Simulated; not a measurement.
# Pb2LaGe2, PBE0: a self-consistent calculation at fixed positions

Program: an electronic-structure code (development build), plane waves with its own PAW datasets. The cell is a known structure type with other elements put in, at an estimated volume. It was generated, and needn't be a real material.

## Input

Lengths are in Å, energies in eV and positions fractional. Keys for the starting density, mixing and convergence are left out.

```yaml
crystal:
  lattice:
    - [0.0, 4.762955, 0.0]
    - [4.762955, 0.0, 0.0]
    - [2.381477, 2.381477, -5.598678]
  atoms:
    - { symbol: Pb, position: [0.75, 0.25, 0.5] }
    - { symbol: Pb, position: [0.25, 0.75, 0.5] }
    - { symbol: La, position: [0.0, 0.0, 0.0] }
    - { symbol: Ge, position: [0.375, 0.375, 0.25] }
    - { symbol: Ge, position: [0.625, 0.625, 0.75] }
kpoints:
  mp_grid: { grid: [3, 3, 2], shift: [0, 0, 0] }
magnetization:
  spin_polarized: false
scf:
  occupations: { method: fermi_dirac }
hamiltonian:
  pseudopotentials: { kind: paw }
  xc: pbe0
basis:
  ecutwfc: 420
```

## Result

The hybrid ran on the mesh above. Its free energy and density were then corrected to a 4×4×3 mesh, by adding the change that a PBE run showed between the two meshes.

- Free energy: -38658.6655 eV per cell, -7731.7331 eV per atom (its zero depends on the PAW datasets)
- Valence electrons: 67
- k-points at the start of the run: 8
- Spin: not polarised

Electrons near each atom are the smooth valence density's integral over a sphere (radii in Å: Pb 1.40, La 1.40, Ge 1.40). The spheres may overlap, only waves up to 11 Å⁻¹ are summed, and the values aren't ionic charges.

| Atom | Electrons |
|---|---|
| Pb 1 | 12.24 |
| Pb 2 | 12.24 |
| La 3 | 8.08 |
| Ge 4 | 12.96 |
| Ge 5 | 12.96 |

Long-wave Fourier components of the smooth valence density, as its integral over the cell times exp(-iG·r), in electrons:

| h k l | d, Å | Re | Im |
|---|---|---|---|
| 0 0 1 | 5.599 | -15.0 | 0.00 |
| 0 1 0 | 4.383 | -9.95 | 0.00 |
| 0 1 1 | 4.383 | -9.94 | 0.00 |
| 1 0 0 | 4.383 | -9.95 | 0.00 |
| 1 0 1 | 4.383 | -9.94 | 0.00 |
| 1 -1 0 | 3.368 | 8.51 | 0.00 |
| 1 1 1 | 3.368 | 8.45 | 0.00 |
| 0 1 2 | 2.938 | 17.2 | 0.00 |
| 0 1 -1 | 2.938 | 17.2 | 0.00 |
| 1 0 2 | 2.938 | 17.2 | 0.00 |
| 1 0 -1 | 2.938 | 17.2 | 0.00 |
| 1 -1 1 | 2.886 | 18.0 | 0.00 |
| 1 -1 -1 | 2.886 | 18.0 | 0.00 |
| 1 1 0 | 2.886 | 17.9 | 0.00 |

This state isn't known to be the ground state.
